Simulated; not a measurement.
# S2Nd2F2, r2SCAN: a self-consistent calculation at fixed positions

Program: an electronic-structure code (development build), plane waves with its own PAW datasets. The cell is a known structure type with other elements put in, at an estimated volume. It was generated, and needn't be a real material.

## Input

Lengths are in Å, energies in eV and positions fractional. Keys for the starting density, mixing and convergence are left out.

```yaml
crystal:
  lattice:
    - [3.893889, 0.0, 0.0]
    - [0.0, 3.893889, 0.0]
    - [0.0, 0.0, 6.812362]
  atoms:
    - { symbol: S, position: [0.25, 0.25, 0.6485] }
    - { symbol: S, position: [0.75, 0.75, 0.3515] }
    - { symbol: Nd, position: [0.25, 0.25, 0.231] }
    - { symbol: Nd, position: [0.75, 0.75, 0.769] }
    - { symbol: F, position: [0.75, 0.25, 0.0] }
    - { symbol: F, position: [0.25, 0.75, 0.0] }
kpoints:
  mp_grid: { grid: [5, 5, 3], shift: [0.5, 0.5, 0.5] }
magnetization:
  spin_polarized: false
scf:
  occupations: { method: fermi_dirac }
  lower_state_search: standard
hamiltonian:
  pseudopotentials: { kind: paw }
  xc: r2scan
basis:
  ecutwfc: 500
```

## Result

- Free energy: -18129.7895 eV per cell, -3021.6316 eV per atom (its zero depends on the PAW datasets)
- Energy extrapolated to zero smearing: -18129.4072 eV per cell
- Valence electrons: 54
- k-points at the start of the run: 38 (the crystal's symmetry wasn't imposed)
- Spin: not polarised

Electrons near each atom are the smooth valence density's integral over a sphere (radii in Å: S 1.32, Nd 1.40, F 0.96). The spheres may overlap, only waves up to 11 Å⁻¹ are summed, and the values aren't ionic charges.

| Atom | Electrons |
|---|---|
| S 1 | 5.47 |
| S 2 | 5.47 |
| Nd 3 | 11.43 |
| Nd 4 | 11.43 |
| F 5 | 6.76 |
| F 6 | 6.76 |

Long-wave Fourier components of the smooth valence density, as its integral over the cell times exp(-iG·r), in electrons:

| h k l | d, Å | Re | Im |
|---|---|---|---|
| 0 0 1 | 6.812 | 9.93 | 0.00 |
| 0 0 2 | 3.406 | -4.94 | 0.00 |
| 0 1 1 | 3.381 | -9.58 | 0.00 |
| 0 1 -1 | 3.381 | 9.58 | 0.00 |
| 1 0 1 | 3.381 | -9.58 | 0.00 |
| 1 0 -1 | 3.381 | 9.58 | 0.00 |
| 1 1 0 | 2.753 | -5.74 | 0.00 |
| 1 -1 0 | 2.753 | 5.76 | 0.00 |
| 0 1 2 | 2.564 | -6.16 | 0.00 |
| 0 1 -2 | 2.564 | 6.16 | 0.00 |
| 1 0 2 | 2.564 | -6.16 | 0.00 |
| 1 0 -2 | 2.564 | 6.16 | 0.00 |
| 1 1 1 | 2.553 | 11.0 | 0.00 |
| 1 1 -1 | 2.553 | 11.0 | 0.00 |

This state isn't known to be the ground state.
